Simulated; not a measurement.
# N7Sr6Cl6, revPBE: a self-consistent calculation at fixed positions

Program: an electronic-structure code (development build), plane waves with its own PAW datasets. The system is an isolated atom, molecule or cluster in a periodic box.

## Input

Lengths are in Å, energies in eV and positions fractional. Keys for the starting density, mixing and convergence are left out.

```yaml
crystal:
  lattice:
    - [15.278696, 0.0, 0.0]
    - [0.0, 15.48969, 0.0]
    - [0.0, 0.0, 14.966475]
  atoms:
    - { symbol: "N", position: [0.730832004, 0.445748949, 0.470636616] }
    - { symbol: Sr, position: [0.64565186, 0.573863832, 0.500437279] }
    - { symbol: "N", position: [0.634544276, 0.623875314, 0.344942402] }
    - { symbol: "N", position: [0.594770426, 0.322842364, 0.626060357] }
    - { symbol: Sr, position: [0.503387757, 0.454059691, 0.655222884] }
    - { symbol: "N", position: [0.503130739, 0.501445152, 0.499546311] }
    - { symbol: Cl, position: [0.663888728, 0.552489938, 0.69234749] }
    - { symbol: Sr, position: [0.590935191, 0.37001888, 0.469792293] }
    - { symbol: Sr, position: [0.413748611, 0.629564767, 0.528978804] }
    - { symbol: "N", position: [0.411640642, 0.682119811, 0.373766848] }
    - { symbol: Cl, position: [0.572254725, 0.73449851, 0.567466152] }
    - { symbol: Sr, position: [0.496680426, 0.552440605, 0.341726002] }
    - { symbol: Cl, position: [0.569626397, 0.390942669, 0.274783205] }
    - { symbol: "N", position: [0.362912287, 0.375979837, 0.651482643] }
    - { symbol: "N", position: [0.269167996, 0.55725267, 0.527064581] }
    - { symbol: Cl, position: [0.426341267, 0.612784012, 0.725216795] }
    - { symbol: Sr, position: [0.358653128, 0.43104662, 0.498717495] }
    - { symbol: Cl, position: [0.42861179, 0.26550149, 0.430846545] }
    - { symbol: Cl, position: [0.337743407, 0.450650688, 0.303530485] }
kpoints:
  mp_grid: { grid: [1, 1, 1], shift: [0.0, 0.0, 0.0] }
magnetization:
  spin_polarized: false
scf:
  occupations: { method: gaussian, width: 0.0931 }
  lower_state_search: "off"
hamiltonian:
  pseudopotentials: { kind: paw }
  xc: revpbe
total_charge: 1
basis:
  ecutwfc: 420
```

## Result

- Free energy: -30463.1646 eV per cell, -1603.3245 eV per atom (its zero depends on the PAW datasets)
- Energy extrapolated to zero smearing: -30462.8802 eV per cell
- Valence electrons: 136
- k-points at the start of the run: 1
- Spin: not polarised

Electrons near each atom are the smooth valence density's integral over a sphere (radii in Å: N 1.02, Sr 1.40, Cl 1.28). The spheres may overlap, only waves up to 11 Å⁻¹ are summed, and the values aren't ionic charges.

| Atom | Electrons |
|---|---|
| N 1 | 4.27 |
| Sr 2 | 8.19 |
| N 3 | 4.27 |
| N 4 | 4.25 |
| Sr 5 | 8.17 |
| N 6 | 4.81 |
| Cl 7 | 6.09 |
| Sr 8 | 8.16 |
| Sr 9 | 8.17 |
| N 10 | 4.26 |
| Cl 11 | 6.09 |
| Sr 12 | 8.19 |
| Cl 13 | 6.09 |
| N 14 | 4.26 |
| N 15 | 4.26 |
| Cl 16 | 6.10 |
| Sr 17 | 8.19 |
| Cl 18 | 6.07 |
| Cl 19 | 6.08 |

Long-wave Fourier components of the smooth valence density, as its integral over the cell times exp(-iG·r), in electrons:

| h k l | d, Å | Re | Im |
|---|---|---|---|
| 0 1 0 | 15.490 | -98.2 | 1.07 |
| 1 0 0 | 15.279 | -99.3 | 0.52 |
| 0 0 1 | 14.966 | -94.1 | -0.49 |
| 1 1 0 | 10.877 | 67.2 | -1.24 |
| 1 -1 0 | 10.877 | 70.9 | 0.49 |
| 0 1 1 | 10.763 | 61.4 | -0.33 |
| 0 1 -1 | 10.763 | 70.7 | -0.98 |
| 1 0 1 | 10.692 | 64.9 | -0.06 |
| 1 0 -1 | 10.692 | 69.2 | -1.22 |
| 1 1 1 | 8.799 | -39.1 | 0.74 |
| 1 1 -1 | 8.799 | -47.3 | 1.22 |
| 1 -1 1 | 8.799 | -48.5 | -0.49 |
| 1 -1 -1 | 8.799 | -43.7 | 0.37 |
| 0 2 0 | 7.745 | 29.8 | -1.19 |

This state isn't known to be the ground state.
